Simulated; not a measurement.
# Nb5Pd3GeP4, r2SCAN: a self-consistent calculation at fixed positions

Program: an electronic-structure code (development build), plane waves with its own PAW datasets. The cell is a crystal's, with a point defect. It was generated, and needn't be a real material.

## Input

Lengths are in Å, energies in eV and positions fractional. Keys for the starting density, mixing and convergence are left out.

```yaml
crystal:
  lattice:
    - [-0.000715, 0.019776, 3.753195]
    - [5.220641, -5.287019, 1.847567]
    - [5.236526, 5.30219, -1.849592]
  atoms:
    - { symbol: Nb, position: [0.05315, 0.995184, 0.018864] }
    - { symbol: Nb, position: [0.424818, 0.934577, 0.661778] }
    - { symbol: Nb, position: [0.32866, 0.313652, 0.949604] }
    - { symbol: Nb, position: [0.628688, 0.073194, 0.324056] }
    - { symbol: Nb, position: [0.65681, 0.697336, 0.064892] }
    - { symbol: Pd, position: [0.08112, 0.284585, 0.507832] }
    - { symbol: Ge, position: [0.370743, 0.485742, 0.286397] }
    - { symbol: Pd, position: [0.857139, 0.703175, 0.501636] }
    - { symbol: Pd, position: [0.553666, 0.506703, 0.706985] }
    - { symbol: P, position: [0.248077, 0.832629, 0.287548] }
    - { symbol: P, position: [0.046283, 0.707211, 0.789932] }
    - { symbol: P, position: [0.72544, 0.167542, 0.663501] }
    - { symbol: P, position: [0.924392, 0.324721, 0.178756] }
kpoints:
  mp_grid: { grid: [5, 3, 3], shift: [0.0, 0.5, 0.5] }
magnetization:
  spin_polarized: false
scf:
  occupations: { method: fermi_dirac }
  lower_state_search: "off"
hamiltonian:
  pseudopotentials: { kind: paw }
  xc: r2scan
total_charge: -2
basis:
  ecutwfc: 500
```

## Result

- Free energy: -51086.2727 eV per cell, -3929.7133 eV per atom (its zero depends on the PAW datasets)
- Energy extrapolated to zero smearing: -51086.1441 eV per cell
- Valence electrons: 155
- k-points at the start of the run: 23
- Spin: not polarised

Electrons near each atom are the smooth valence density's integral over a sphere (radii in Å: Nb 1.40, Pd 1.40, Ge 1.40, P 1.39). The spheres may overlap, only waves up to 11 Å⁻¹ are summed, and the values aren't ionic charges.

| Atom | Electrons |
|---|---|
| Nb 1 | 11.59 |
| Nb 2 | 11.56 |
| Nb 3 | 11.38 |
| Nb 4 | 11.50 |
| Nb 5 | 11.40 |
| Pd 6 | 17.75 |
| Ge 7 | 13.38 |
| Pd 8 | 17.80 |
| Pd 9 | 17.63 |
| P 10 | 5.19 |
| P 11 | 5.29 |
| P 12 | 5.21 |
| P 13 | 5.18 |

Long-wave Fourier components of the smooth valence density, as its integral over the cell times exp(-iG·r), in electrons:

| h k l | d, Å | Re | Im |
|---|---|---|---|
| 0 0 1 | 7.458 | -19.2 | 1.33 |
| 0 1 0 | 7.436 | -12.6 | -0.37 |
| 0 1 -1 | 5.304 | 9.12 | 5.25 |
| 0 1 1 | 5.229 | 4.35 | -3.58 |
| 0 0 2 | 3.729 | 10.3 | -9.65 |
| 0 2 0 | 3.718 | 1.12 | 0.61 |
| 1 0 0 | 3.550 | -9.44 | 0.04 |
| 1 0 -1 | 3.533 | -5.46 | -1.87 |
| 1 1 0 | 3.532 | -7.82 | -2.24 |
| 1 1 -1 | 3.526 | 3.23 | -0.73 |
| 0 1 -2 | 3.353 | 0.05 | -0.90 |
| 0 2 -1 | 3.347 | 13.1 | 2.60 |
| 0 1 2 | 3.314 | 18.8 | -1.34 |
| 0 2 1 | 3.309 | 3.52 | 4.96 |

This state isn't known to be the ground state.
